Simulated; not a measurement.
# Th2Mg4, PBEsol: a self-consistent calculation at fixed positions

Program: an electronic-structure code (development build), plane waves with its own PAW datasets. The cell matches entry 2310956 of the Crystallography Open Database, at 0.984 times its volume per atom.

## Input

Lengths are in Å, energies in eV and positions fractional. Keys for the starting density, mixing and convergence are left out.

```yaml
crystal:
  lattice:
    - [0.0, 4.261261, 4.261261]
    - [4.261261, 0.0, 4.261261]
    - [4.261261, 4.261261, 0.0]
  atoms:
    - { symbol: Th, position: [0.0, 0.0, 0.0] }
    - { symbol: Th, position: [0.25, 0.25, 0.25] }
    - { symbol: Mg, position: [0.625, 0.625, 0.625] }
    - { symbol: Mg, position: [0.125, 0.625, 0.625] }
    - { symbol: Mg, position: [0.625, 0.625, 0.125] }
    - { symbol: Mg, position: [0.625, 0.125, 0.625] }
kpoints:
  mp_grid: { grid: [4, 4, 4], shift: [0.0, 0.0, 0.0] }
magnetization:
  spin_polarized: false
scf:
  occupations: { method: fermi_dirac }
  lower_state_search: "off"
hamiltonian:
  pseudopotentials: { kind: paw }
  xc: pbesol
basis:
  ecutwfc: 420
```

## Result

- Free energy: -33760.3379 eV per cell, -5626.7230 eV per atom (its zero depends on the PAW datasets)
- Energy extrapolated to zero smearing: -33760.2558 eV per cell
- Valence electrons: 64
- k-points at the start of the run: 8
- Spin: not polarised

Electrons near each atom are the smooth valence density's integral over a sphere (radii in Å: Th 1.40, Mg 1.40). The spheres may overlap, only waves up to 11 Å⁻¹ are summed, and the values aren't ionic charges.

| Atom | Electrons |
|---|---|
| Th 1 | 8.49 |
| Th 2 | 8.49 |
| Mg 3 | 8.99 |
| Mg 4 | 8.99 |
| Mg 5 | 8.99 |
| Mg 6 | 8.99 |

Long-wave Fourier components of the smooth valence density, as its integral over the cell times exp(-iG·r), in electrons:

| h k l | d, Å | Re | Im |
|---|---|---|---|
| 0 0 1 | 4.920 | -4.50 | 4.50 |
| 0 1 0 | 4.920 | -4.50 | 4.50 |
| 1 0 0 | 4.920 | -4.50 | 4.50 |
| 1 1 1 | 4.920 | -4.50 | -4.50 |
| 1 1 2 | 3.013 | 7.43 | 0.00 |
| 1 -1 0 | 3.013 | 7.43 | 0.00 |
| 0 1 -1 | 3.013 | 7.43 | 0.00 |
| 1 0 -1 | 3.013 | 7.43 | 0.00 |
| 1 2 1 | 3.013 | 7.43 | 0.00 |
| 2 1 1 | 3.013 | 7.43 | 0.00 |
| 0 1 2 | 2.570 | 11.9 | 11.9 |
| 0 2 1 | 2.570 | 11.9 | 11.9 |
| 1 0 2 | 2.570 | 11.9 | 11.9 |
| 1 2 0 | 2.570 | 11.9 | 11.9 |

This state isn't known to be the ground state.
